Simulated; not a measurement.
# C2H6, a composed functional: a self-consistent calculation at fixed positions

Program: an electronic-structure code (development build), plane waves with its own PAW datasets. The system is an isolated atom, molecule or cluster in a periodic box.

## Input

Lengths are in Å, energies in eV and positions fractional. Keys for the starting density, mixing and convergence are left out.

```yaml
crystal:
  lattice:
    - [9.995936, 0.0, 0.0]
    - [0.0, 10.140836, 0.0]
    - [0.0, 0.0, 9.065905]
  atoms:
    - { symbol: C, position: [0.437204449, 0.456089728, 0.536553909] }
    - { symbol: C, position: [0.558999404, 0.548853331, 0.500321391] }
    - { symbol: H, position: [0.391408823, 0.433978432, 0.425760743] }
    - { symbol: H, position: [0.363909438, 0.501382036, 0.598758712] }
    - { symbol: H, position: [0.471335224, 0.358709642, 0.582156915] }
    - { symbol: H, position: [0.636090562, 0.518612786, 0.594042252] }
    - { symbol: H, position: [0.52990232, 0.641290358, 0.517677169] }
    - { symbol: H, position: [0.602595833, 0.529335114, 0.401241288] }
kpoints:
  mp_grid: { grid: [1, 1, 1], shift: [0.0, 0.0, 0.0] }
magnetization:
  spin_polarized: false
scf:
  occupations: { method: fixed }
  lower_state_search: "off"
hamiltonian:
  pseudopotentials: { kind: paw }
  xc: { exchange: { rpbe: 0.18, rpw86: 0.82 }, correlation: vwn5 }
basis:
  ecutwfc: 420
```

## Result

- Free energy: -620.4868 eV per cell, -77.5609 eV per atom (its zero depends on the PAW datasets)
- Valence electrons: 14
- k-points at the start of the run: 1
- Spin: not polarised

Electrons near each atom are the smooth valence density's integral over a sphere (radii in Å: C 1.06, H 0.66). The spheres may overlap, only waves up to 11 Å⁻¹ are summed, and the values aren't ionic charges.

| Atom | Electrons |
|---|---|
| C 1 | 4.56 |
| C 2 | 4.66 |
| H 3 | 0.86 |
| H 4 | 0.97 |
| H 5 | 0.85 |
| H 6 | 0.79 |
| H 7 | 1.02 |
| H 8 | 0.99 |

Long-wave Fourier components of the smooth valence density, as its integral over the cell times exp(-iG·r), in electrons:

| h k l | d, Å | Re | Im |
|---|---|---|---|
| 0 1 0 | 10.141 | -12.3 | 0.01 |
| 1 0 0 | 9.996 | -11.7 | -0.10 |
| 0 0 1 | 9.066 | -12.4 | 1.55 |
| 1 1 0 | 7.119 | 8.71 | 0.05 |
| 1 -1 0 | 7.119 | 11.7 | 0.10 |
| 0 1 1 | 6.759 | 11.3 | -1.41 |
| 0 1 -1 | 6.759 | 10.5 | 1.18 |
| 1 0 1 | 6.715 | 10.9 | -1.19 |
| 1 0 -1 | 6.715 | 10.1 | 1.31 |
| 1 1 1 | 5.599 | -8.57 | 1.03 |
| 1 1 -1 | 5.599 | -7.02 | -0.89 |
| 1 -1 1 | 5.599 | -10.5 | 0.90 |
| 1 -1 -1 | 5.599 | -10.4 | -1.25 |
| 0 2 0 | 5.070 | 8.28 | -0.06 |

This state isn't known to be the ground state.
